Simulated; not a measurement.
# Cd2Al2Br8, PBE: a self-consistent calculation at fixed positions

Program: an electronic-structure code (development build), plane waves with its own PAW datasets. The cell is a known structure type with other elements put in, then strained and with its atoms displaced. It was generated, and needn't be a real material.

## Input

Lengths are in Å, energies in eV and positions fractional. Keys for the starting density, mixing and convergence are left out.

```yaml
crystal:
  lattice:
    - [5.937029, 0.095732, 0.009606]
    - [0.095732, 6.121398, 0.079091]
    - [0.017771, 0.146322, 11.085277]
  atoms:
    - { symbol: Cd, position: [0.474952, 0.511856, 0.506825] }
    - { symbol: Cd, position: [0.480457, 0.479012, 0.003066] }
    - { symbol: Al, position: [0.535778, 0.991077, 0.232109] }
    - { symbol: Al, position: [0.012405, 0.482089, 0.744907] }
    - { symbol: Br, position: [0.751019, 0.228047, 0.373082] }
    - { symbol: Br, position: [0.204772, 0.246955, 0.643953] }
    - { symbol: Br, position: [0.266486, 0.775087, 0.35362] }
    - { symbol: Br, position: [0.74192, 0.74737, 0.630454] }
    - { symbol: Br, position: [0.741864, 0.770049, 0.127498] }
    - { symbol: Br, position: [0.238165, 0.731085, 0.875358] }
    - { symbol: Br, position: [0.275088, 0.225339, 0.125052] }
    - { symbol: Br, position: [0.790501, 0.261561, 0.870426] }
kpoints:
  mp_grid: { grid: [3, 3, 2], shift: [0.5, 0.5, 0.5] }
magnetization:
  spin_polarized: false
scf:
  occupations: { method: fermi_dirac }
  lower_state_search: "off"
hamiltonian:
  pseudopotentials: { kind: paw }
  xc: pbe
basis:
  ecutwfc: 420
```

## Result

- Free energy: -39856.8446 eV per cell, -3321.4037 eV per atom (its zero depends on the PAW datasets)
- Energy extrapolated to zero smearing: -39856.7733 eV per cell
- Valence electrons: 102
- k-points at the start of the run: 9
- Spin: not polarised

Electrons near each atom are the smooth valence density's integral over a sphere (radii in Å: Cd 1.40, Al 1.40, Br 1.40). The spheres may overlap, only waves up to 11 Å⁻¹ are summed, and the values aren't ionic charges.

| Atom | Electrons |
|---|---|
| Cd 1 | 18.74 |
| Cd 2 | 18.87 |
| Al 3 | 2.32 |
| Al 4 | 2.32 |
| Br 5 | 6.05 |
| Br 6 | 6.20 |
| Br 7 | 6.11 |
| Br 8 | 6.08 |
| Br 9 | 6.20 |
| Br 10 | 6.12 |
| Br 11 | 6.21 |
| Br 12 | 6.14 |

Long-wave Fourier components of the smooth valence density, as its integral over the cell times exp(-iG·r), in electrons:

| h k l | d, Å | Re | Im |
|---|---|---|---|
| 0 0 1 | 11.082 | 1.41 | 0.55 |
| 0 1 0 | 6.117 | -33.2 | -1.08 |
| 1 0 0 | 5.935 | -33.6 | -4.44 |
| 0 0 2 | 5.541 | 27.7 | -2.57 |
| 0 1 1 | 5.416 | 0.69 | -9.96 |
| 0 1 -1 | 5.298 | -1.36 | 3.21 |
| 1 0 1 | 5.237 | 0.04 | 5.47 |
| 1 0 -1 | 5.226 | -0.65 | -6.65 |
| 1 1 0 | 4.329 | 29.3 | 3.07 |
| 1 -1 0 | 4.194 | 29.1 | 6.26 |
| 0 1 2 | 4.161 | -31.3 | -0.01 |
| 1 1 1 | 4.060 | 0.83 | 3.42 |
| 1 0 2 | 4.056 | -31.3 | -0.17 |
| 0 1 -2 | 4.055 | -31.7 | -2.00 |

This state isn't known to be the ground state.
